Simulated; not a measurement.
# Gd2As2, r2SCAN: a self-consistent calculation at fixed positions

Program: an electronic-structure code (development build), plane waves with its own PAW datasets. The cell is a known structure type with other elements put in, at an estimated volume. It was generated, and needn't be a real material.

## Input

Lengths are in Å, energies in eV and positions fractional. Keys for the starting density, mixing and convergence are left out.

```yaml
crystal:
  lattice:
    - [2.988112, 2.988112, 0.0]
    - [-2.988112, 2.988112, 0.0]
    - [0.0, 0.0, 5.976224]
  atoms:
    - { symbol: Gd, position: [0.0, 0.0, 0.0], spin: 7.0 }
    - { symbol: Gd, position: [0.5, 0.5, 0.5], spin: 7.0 }
    - { symbol: As, position: [0.0, 0.0, 0.5] }
    - { symbol: As, position: [0.5, 0.5, 0.0] }
kpoints:
  mp_grid: { grid: [4, 4, 3], shift: [0.0, 0.0, 0.0] }
magnetization:
  spin_polarized: true
scf:
  occupations: { method: fermi_dirac }
hamiltonian:
  pseudopotentials: { kind: paw }
  xc: r2scan
basis:
  ecutwfc: 500
```

## Result

- Free energy: -28428.5369 eV per cell, -7107.1342 eV per atom (its zero depends on the PAW datasets)
- Energy extrapolated to zero smearing: -28428.5299 eV per cell
- Valence electrons: 66
- k-points at the start of the run: 12
- Spin: collinear
- Total spin moment of the cell: about 14.0 μB

Electrons near each atom are the smooth valence density's integral over a sphere (radii in Å: Gd 1.40, As 1.40). The spheres may overlap, only waves up to 11 Å⁻¹ are summed, and the values aren't ionic charges. The spin moments are the program's own, from other spheres that don't overlap.

| Atom | Electrons | Spin moment, μB |
|---|---|---|
| Gd 1 | 15.59 | 7.02 |
| Gd 2 | 15.59 | 7.02 |
| As 3 | 14.26 | -0.10 |
| As 4 | 14.26 | -0.10 |

Long-wave Fourier components of the smooth valence density, as its integral over the cell times exp(-iG·r), in electrons:

| h k l | d, Å | Re | Im |
|---|---|---|---|
| 0 1 1 | 3.450 | 0.94 | 0.00 |
| 0 1 -1 | 3.450 | 0.94 | 0.00 |
| 1 0 1 | 3.450 | 0.94 | 0.00 |
| 1 0 -1 | 3.450 | 0.94 | 0.00 |
| 0 0 2 | 2.988 | 40.9 | 0.00 |
| 1 1 0 | 2.988 | 40.8 | 0.00 |
| 1 -1 0 | 2.988 | 40.8 | 0.00 |
| 0 2 0 | 2.113 | 29.1 | 0.00 |
| 1 1 2 | 2.113 | 29.1 | 0.00 |
| 1 1 -2 | 2.113 | 29.1 | 0.00 |
| 1 -1 2 | 2.113 | 29.1 | 0.00 |
| 1 -1 -2 | 2.113 | 29.1 | 0.00 |
| 2 0 0 | 2.113 | 29.1 | 0.00 |
| 0 1 3 | 1.802 | -1.65 | 0.00 |

This state isn't known to be the ground state.
